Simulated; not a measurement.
# ErIr, r2SCAN: a self-consistent calculation at fixed positions

Program: an electronic-structure code (development build), plane waves with its own PAW datasets. The cell is a known structure type with other elements put in, then strained and with its atoms displaced. It was generated, and needn't be a real material.

## Input

Lengths are in Å, energies in eV and positions fractional. Keys for the starting density, mixing and convergence are left out.

```yaml
crystal:
  lattice:
    - [3.31831, 0.013951, 0.019013]
    - [0.013951, 3.322524, -0.003495]
    - [0.019013, -0.003495, 3.320638]
  atoms:
    - { symbol: Er, position: [0.513448, 0.484311, 0.510769] }
    - { symbol: Ir, position: [0.0246, 0.983987, 0.980283] }
kpoints:
  mp_grid: { grid: [5, 5, 5], shift: [0.0, 0.5, 0.5] }
magnetization:
  spin_polarized: false
scf:
  occupations: { method: fermi_dirac }
  lower_state_search: standard
hamiltonian:
  pseudopotentials: { kind: paw }
  xc: r2scan
basis:
  ecutwfc: 500
```

## Result

- Free energy: -24046.5805 eV per cell, -12023.2903 eV per atom (its zero depends on the PAW datasets)
- Energy extrapolated to zero smearing: -24046.4069 eV per cell
- Valence electrons: 39
- k-points at the start of the run: 63
- Spin: not polarised

Electrons near each atom are the smooth valence density's integral over a sphere (radii in Å: Er 1.40, Ir 1.40). The spheres may overlap, only waves up to 11 Å⁻¹ are summed, and the values aren't ionic charges.

| Atom | Electrons |
|---|---|
| Er 1 | 20.27 |
| Ir 2 | 16.06 |

Long-wave Fourier components of the smooth valence density, as the integral over the cell of the density times exp(-iG·r), in electrons:

| h k l | d, Å | Re | Im |
|---|---|---|---|
| 0 1 0 | 3.322 | -4.44 | -0.42 |
| 0 0 1 | 3.321 | -4.51 | 2.43 |
| 1 0 0 | 3.318 | -4.58 | -0.39 |
| 1 0 1 | 2.361 | 19.4 | -2.05 |
| 1 1 0 | 2.358 | 19.5 | -0.23 |
| 0 1 -1 | 2.351 | 19.3 | 1.81 |
| 0 1 1 | 2.346 | 19.2 | 2.03 |
| 1 -1 0 | 2.338 | 18.9 | -4.04 |
| 1 0 -1 | 2.334 | 19.0 | -2.23 |
| 1 1 1 | 1.928 | -4.53 | 0.89 |
| 1 -1 1 | 1.920 | -4.27 | 1.73 |
| 1 1 -1 | 1.916 | -4.58 | -1.71 |
| 1 -1 -1 | 1.903 | -4.81 | -0.78 |
| 0 2 0 | 1.661 | 11.4 | 2.30 |

This state isn't known to be the ground state. Spin polarisation was switched off, and a magnetic state may lie much lower.
